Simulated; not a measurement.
# Ir2Cs4S8, a composed functional: a self-consistent calculation at fixed positions

Program: an electronic-structure code (development build), plane waves with its own PAW datasets. The cell is a known structure type with other elements put in, at an estimated volume. It was generated, and needn't be a real material.

## Input

Lengths are in Å, energies in eV and positions fractional. Keys for the starting density, mixing and convergence are left out.

```yaml
crystal:
  lattice:
    - [0.0, 5.849191, 5.849191]
    - [5.849191, 0.0, 5.849191]
    - [5.849191, 5.849191, 0.0]
  atoms:
    - { symbol: Ir, position: [0.125, 0.125, 0.125] }
    - { symbol: Ir, position: [0.875, 0.875, 0.875] }
    - { symbol: Cs, position: [0.5, 0.5, 0.5] }
    - { symbol: Cs, position: [0.0, 0.5, 0.5] }
    - { symbol: Cs, position: [0.5, 0.5, 0.0] }
    - { symbol: Cs, position: [0.5, 0.0, 0.5] }
    - { symbol: S, position: [0.2601, 0.2601, 0.2601] }
    - { symbol: S, position: [0.2803, 0.7399, 0.7399] }
    - { symbol: S, position: [0.2601, 0.2601, 0.7197] }
    - { symbol: S, position: [0.7399, 0.2803, 0.7399] }
    - { symbol: S, position: [0.7197, 0.2601, 0.2601] }
    - { symbol: S, position: [0.7399, 0.7399, 0.7399] }
    - { symbol: S, position: [0.2601, 0.7197, 0.2601] }
    - { symbol: S, position: [0.7399, 0.7399, 0.2803] }
kpoints:
  mp_grid: { grid: [3, 3, 3], shift: [0.0, 0.0, 0.0] }
magnetization:
  spin_polarized: false
scf:
  occupations: { method: fermi_dirac }
  lower_state_search: "off"
hamiltonian:
  pseudopotentials: { kind: paw }
  xc: { exchange: { rpw86: 0.55, rpbe: 0.45 }, correlation: pbe }
basis:
  ecutwfc: 420
```

## Result

- Free energy: -54064.9131 eV per cell, -3861.7795 eV per atom (its zero depends on the PAW datasets)
- Energy extrapolated to zero smearing: -54064.5776 eV per cell
- Valence electrons: 118
- k-points at the start of the run: 4
- Spin: not polarised

Electrons near each atom are the smooth valence density's integral over a sphere (radii in Å: Ir 1.40, Cs 1.40, S 1.32). The spheres may overlap, only waves up to 11 Å⁻¹ are summed, and the values aren't ionic charges.

| Atom | Electrons |
|---|---|
| Ir 1 | 15.24 |
| Ir 2 | 15.24 |
| Cs 3 | 6.85 |
| Cs 4 | 6.85 |
| Cs 5 | 6.85 |
| Cs 6 | 6.85 |
| S 7 | 5.17 |
| S 8 | 5.17 |
| S 9 | 5.17 |
| S 10 | 5.17 |
| S 11 | 5.17 |
| S 12 | 5.17 |
| S 13 | 5.17 |
| S 14 | 5.17 |

Long-wave Fourier components of the smooth valence density, as its integral over the cell times exp(-iG·r), in electrons:

| h k l | d, Å | Re | Im |
|---|---|---|---|
| 0 0 1 | 6.754 | 3.43 | 0.00 |
| 0 1 0 | 6.754 | 3.43 | 0.00 |
| 1 0 0 | 6.754 | 3.43 | 0.00 |
| 1 1 1 | 6.754 | -3.43 | 0.00 |
| 0 1 -1 | 4.136 | 25.3 | 0.00 |
| 1 0 -1 | 4.136 | 25.3 | 0.00 |
| 1 1 2 | 4.136 | -25.3 | 0.00 |
| 1 2 1 | 4.136 | -25.3 | 0.00 |
| 1 -1 0 | 4.136 | 25.3 | 0.00 |
| 2 1 1 | 4.136 | -25.3 | 0.00 |
| 0 1 2 | 3.527 | -23.0 | 0.00 |
| 0 2 1 | 3.527 | -23.0 | 0.00 |
| 1 0 2 | 3.527 | -23.0 | 0.00 |
| 1 1 -1 | 3.527 | 23.0 | 0.00 |

This state isn't known to be the ground state.
